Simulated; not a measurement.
# CsOHF3, PBE0: a self-consistent calculation at fixed positions

Program: an electronic-structure code (development build), plane waves with its own PAW datasets. The system is an isolated atom, molecule or cluster in a periodic box.

## Input

Lengths are in Å, energies in eV and positions fractional. Keys for the starting density, mixing and convergence are left out.

```yaml
crystal:
  lattice:
    - [15.545762, 0.0, 0.0]
    - [0.0, 15.545762, 0.0]
    - [0.0, 0.0, 15.545762]
  atoms:
    - { symbol: Cs, position: [0.5, 0.5, 0.5] }
    - { symbol: O, position: [0.610746884, 0.610746884, 0.610746884] }
    - { symbol: H, position: [0.602864036, 0.602864036, 0.672193252] }
    - { symbol: F, position: [0.606565664, 0.393434336, 0.393434336] }
    - { symbol: F, position: [0.393434336, 0.606565664, 0.393434336] }
    - { symbol: F, position: [0.393434336, 0.393434336, 0.606565664] }
kpoints:
  mp_grid: { grid: [1, 1, 1], shift: [0, 0, 0] }
magnetization:
  spin_polarized: true
scf:
  occupations: { method: fermi_dirac }
hamiltonian:
  pseudopotentials: { kind: paw }
  xc: pbe0
basis:
  ecutwfc: 420
```

## Result

- Free energy: -8673.9411 eV per cell, -1445.6568 eV per atom (its zero depends on the PAW datasets)
- Valence electrons: 37
- k-points at the start of the run: 1
- Spin: collinear
- Total spin moment of the cell: about 1.0 μB

Electrons near each atom are the smooth valence density's integral over a sphere (radii in Å: Cs 1.40, O 0.95, H 0.66, F 0.96). The spheres may overlap, only waves up to 11 Å⁻¹ are summed, and the values aren't ionic charges. The spin moments are the program's own, from other spheres that don't overlap.

| Atom | Electrons | Spin moment, μB |
|---|---|---|
| Cs 1 | 6.68 | 0.02 |
| O 2 | 5.52 | -0.32 |
| H 3 | 1.04 | 0.01 |
| F 4 | 6.42 | 0.67 |
| F 5 | 6.42 | 0.67 |
| F 6 | 6.43 | 0.64 |

Long-wave Fourier components of the smooth valence density, as its integral over the cell times exp(-iG·r), in electrons:

| h k l | d, Å | Re | Im |
|---|---|---|---|
| 0 0 1 | 15.546 | -29.9 | 0.12 |
| 0 1 0 | 15.546 | -30.1 | -0.10 |
| 1 0 0 | 15.546 | -30.1 | -0.10 |
| 0 1 1 | 10.992 | 24.5 | 0.23 |
| 0 1 -1 | 10.992 | 24.7 | 0.30 |
| 1 0 1 | 10.992 | 24.5 | 0.23 |
| 1 0 -1 | 10.992 | 24.7 | 0.30 |
| 1 1 0 | 10.992 | 24.7 | 0.31 |
| 1 -1 0 | 10.992 | 24.8 | 0.00 |
| 1 1 1 | 8.975 | -20.4 | -7.37 |
| 1 1 -1 | 8.975 | -20.6 | 6.33 |
| 1 -1 1 | 8.975 | -20.3 | 6.82 |
| 1 -1 -1 | 8.975 | -20.3 | -6.82 |
| 0 0 2 | 7.773 | 12.6 | 0.32 |

This state isn't known to be the ground state.
